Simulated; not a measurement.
# Ru3DyB2, a composed functional: a self-consistent calculation at fixed positions

Program: an electronic-structure code (development build), plane waves with its own PAW datasets. The cell is a known structure type with other elements put in, at an estimated volume. It was generated, and needn't be a real material.

## Input

Lengths are in Å, energies in eV and positions fractional. Keys for the starting density, mixing and convergence are left out.

```yaml
crystal:
  lattice:
    - [2.745707, 4.755701, 0.0]
    - [-2.745707, 4.755701, 0.0]
    - [0.0, 0.0, 3.045064]
  atoms:
    - { symbol: Ru, position: [0.5, 0.5, 0.5] }
    - { symbol: Ru, position: [0.5, 0.0, 0.5] }
    - { symbol: Ru, position: [0.0, 0.5, 0.5] }
    - { symbol: Dy, position: [0.0, 0.0, 0.0] }
    - { symbol: B, position: [0.3333, 0.3334, 0.0] }
    - { symbol: B, position: [0.6666, 0.6667, 0.0] }
kpoints:
  mp_grid: { grid: [2, 2, 4], shift: [0, 0, 0] }
magnetization:
  spin_polarized: false
scf:
  occupations: { method: fermi_dirac }
hamiltonian:
  pseudopotentials: { kind: paw }
  xc: { exchange: pbe, correlation: pbe, exx: { coeff: 0.172 } }
basis:
  ecutwfc: 420
```

## Result

The hybrid ran on the mesh above. Its free energy and density were then corrected to a 4×4×6 mesh, by adding the change that a PBE run showed between the two meshes.

- Free energy: -28552.0638 eV per cell, -4758.6773 eV per atom (its zero depends on the PAW datasets)
- Valence electrons: 74
- Spin: not polarised

Electrons near each atom are the smooth valence density's integral over a sphere (radii in Å: Ru 1.40, Dy 1.40, B 1.15). The spheres may overlap, only waves up to 11 Å⁻¹ are summed, and the values aren't ionic charges.

| Atom | Electrons |
|---|---|
| Ru 1 | 15.51 |
| Ru 2 | 15.51 |
| Ru 3 | 15.51 |
| Dy 4 | 17.90 |
| B 5 | 3.12 |
| B 6 | 3.12 |

Long-wave Fourier components of the smooth valence density, as its integral over the cell times exp(-iG·r), in electrons:

| h k l | d, Å | Re | Im |
|---|---|---|---|
| 0 1 0 | 4.756 | 1.02 | 0.00 |
| 1 0 0 | 4.756 | 1.03 | 0.00 |
| 1 1 0 | 4.756 | 1.03 | 0.00 |
| 0 0 1 | 3.045 | -13.7 | 0.00 |
| 1 -1 0 | 2.746 | 5.09 | 0.00 |
| 1 2 0 | 2.746 | 5.09 | 0.00 |
| 2 1 0 | 2.746 | 5.09 | 0.00 |
| 0 1 1 | 2.564 | 18.3 | 0.00 |
| 0 1 -1 | 2.564 | 18.3 | 0.00 |
| 1 0 1 | 2.564 | 18.3 | 0.00 |
| 1 0 -1 | 2.564 | 18.3 | 0.00 |
| 1 1 1 | 2.564 | 18.3 | 0.00 |
| 1 1 -1 | 2.564 | 18.3 | 0.00 |
| 0 2 0 | 2.378 | 31.7 | 0.00 |

A later search on this cell and these settings reached a state 69 meV per atom lower, so the state above isn't the ground state.
